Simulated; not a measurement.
# CsHgF3, a composed functional: a self-consistent calculation at fixed positions

Program: an electronic-structure code (development build), plane waves with its own PAW datasets. The cell is strained, with displaced atoms. It was generated, and needn't be a real material.

## Input

Lengths are in Å, energies in eV and positions fractional. Keys for the starting density, mixing and convergence are left out.

```yaml
crystal:
  lattice:
    - [4.643919, 0.058358, -0.005325]
    - [0.058358, 4.660363, 0.027982]
    - [-0.005325, 0.027982, 4.65097]
  atoms:
    - { symbol: Cs, position: [0.971674, 0.99053, 0.02411] }
    - { symbol: Hg, position: [0.563472, 0.46639, 0.541049] }
    - { symbol: F, position: [0.99809, 0.49843, 0.488556] }
    - { symbol: F, position: [0.477442, 0.049971, 0.545384] }
    - { symbol: F, position: [0.516814, 0.518454, 0.941893] }
kpoints:
  mp_grid: { grid: [4, 4, 4], shift: [0.0, 0.0, 0.0] }
magnetization:
  spin_polarized: false
scf:
  occupations: { method: fermi_dirac }
  lower_state_search: "off"
hamiltonian:
  pseudopotentials: { kind: paw }
  xc:
    exchange: { pbe: { weight: 1.0, kappa: 1.103, mu: 0.1911 } }
    correlation: lda
basis:
  ecutwfc: 420
```

## Result

- Free energy: -22025.7609 eV per cell, -4405.1522 eV per atom (its zero depends on the PAW datasets)
- Energy extrapolated to zero smearing: -22025.7609 eV per cell
- Valence electrons: 50
- k-points at the start of the run: 36
- Spin: not polarised

Electrons near each atom are the smooth valence density's integral over a sphere (radii in Å: Cs 1.40, Hg 1.40, F 0.96). The spheres may overlap, only waves up to 11 Å⁻¹ are summed, and the values aren't ionic charges.

| Atom | Electrons |
|---|---|
| Cs 1 | 6.71 |
| Hg 2 | 18.92 |
| F 3 | 6.72 |
| F 4 | 6.74 |
| F 5 | 6.78 |

Long-wave Fourier components of the smooth valence density, as the integral over the cell of the density times exp(-iG·r), in electrons:

| h k l | d, Å | Re | Im |
|---|---|---|---|
| 0 1 0 | 4.659 | -16.9 | -4.32 |
| 0 0 1 | 4.651 | -16.7 | 6.88 |
| 1 0 0 | 4.643 | -15.7 | 7.00 |
| 1 1 0 | 3.331 | 10.9 | -2.09 |
| 0 1 1 | 3.312 | 12.4 | 1.39 |
| 1 0 -1 | 3.290 | 10.9 | 4.63 |
| 1 0 1 | 3.282 | 8.51 | -10.8 |
| 0 1 -1 | 3.272 | 10.2 | 9.18 |
| 1 -1 0 | 3.248 | 9.15 | -9.63 |
| 1 1 1 | 2.717 | 7.09 | 4.07 |
| 1 1 -1 | 2.699 | 5.49 | -2.40 |
| 1 -1 -1 | 2.676 | 5.43 | 5.87 |
| 1 -1 1 | 2.650 | 9.93 | 11.6 |
| 0 2 0 | 2.329 | 23.3 | 0.45 |

This state isn't known to be the ground state.
